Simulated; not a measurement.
# TbMgC2O6, PBE: a self-consistent calculation at fixed positions

Program: an electronic-structure code (development build), plane waves with its own PAW datasets. The cell is a known structure type with other elements put in, then strained and with its atoms displaced. It was generated, and needn't be a real material.

## Input

Lengths are in Å, energies in eV and positions fractional. Keys for the starting density, mixing and convergence are left out.

```yaml
crystal:
  lattice:
    - [4.872508, -0.007285, -0.000728]
    - [-2.442563, 4.243198, -0.003384]
    - [0.003396, -2.831179, 5.422169]
  atoms:
    - { symbol: Tb, position: [0.979459, 0.979789, 0.986119] }
    - { symbol: Mg, position: [0.493839, 0.012278, 0.481867] }
    - { symbol: C, position: [0.232711, 0.480376, 0.722415] }
    - { symbol: C, position: [0.746769, 0.547293, 0.287291] }
    - { symbol: O, position: [0.517961, 0.449943, 0.736504] }
    - { symbol: O, position: [0.303002, 0.784129, 0.73453] }
    - { symbol: O, position: [0.9538, 0.237319, 0.748938] }
    - { symbol: O, position: [0.516827, 0.532434, 0.263963] }
    - { symbol: O, position: [0.763233, 0.27435, 0.266641] }
    - { symbol: O, position: [0.038692, 0.775406, 0.278483] }
kpoints:
  mp_grid: { grid: [5, 5, 4], shift: [0.0, 0.5, 0.5] }
magnetization:
  spin_polarized: false
scf:
  occupations: { method: fermi_dirac }
  lower_state_search: "off"
hamiltonian:
  pseudopotentials: { kind: paw }
  xc: pbe
basis:
  ecutwfc: 420
```

## Result

- Free energy: -15772.4594 eV per cell, -1577.2459 eV per atom (its zero depends on the PAW datasets)
- Energy extrapolated to zero smearing: -15772.0389 eV per cell
- Valence electrons: 73
- k-points at the start of the run: 50
- Spin: not polarised

Electrons near each atom are the smooth valence density's integral over a sphere (radii in Å: Tb 1.40, Mg 1.40, C 1.06, O 0.95). The spheres may overlap, only waves up to 11 Å⁻¹ are summed, and the values aren't ionic charges.

| Atom | Electrons |
|---|---|
| Tb 1 | 16.96 |
| Mg 2 | 9.34 |
| C 3 | 5.06 |
| C 4 | 6.66 |
| O 5 | 5.80 |
| O 6 | 5.91 |
| O 7 | 5.88 |
| O 8 | 6.31 |
| O 9 | 5.95 |
| O 10 | 5.98 |

Long-wave Fourier components of the smooth valence density, as its integral over the cell times exp(-iG·r), in electrons:

| h k l | d, Å | Re | Im |
|---|---|---|---|
| 0 0 1 | 5.420 | 2.81 | 0.55 |
| 0 1 -1 | 4.104 | 4.35 | -0.27 |
| 1 -1 0 | 4.093 | 5.13 | -2.32 |
| 1 0 0 | 4.083 | 4.84 | 3.16 |
| 0 1 0 | 3.756 | 8.14 | 0.81 |
| 1 -1 1 | 3.753 | 8.14 | 2.40 |
| 1 0 -1 | 3.747 | 9.40 | 1.75 |
| 0 1 -2 | 2.937 | 29.4 | -1.83 |
| 1 -1 -1 | 2.930 | 29.5 | 1.42 |
| 1 0 1 | 2.926 | 28.2 | 1.91 |
| 0 0 2 | 2.710 | -10.6 | 5.14 |
| 1 -1 2 | 2.579 | 7.46 | 0.52 |
| 0 1 1 | 2.578 | 7.50 | 2.52 |
| 1 0 -2 | 2.577 | 7.61 | -2.07 |

This state isn't known to be the ground state.
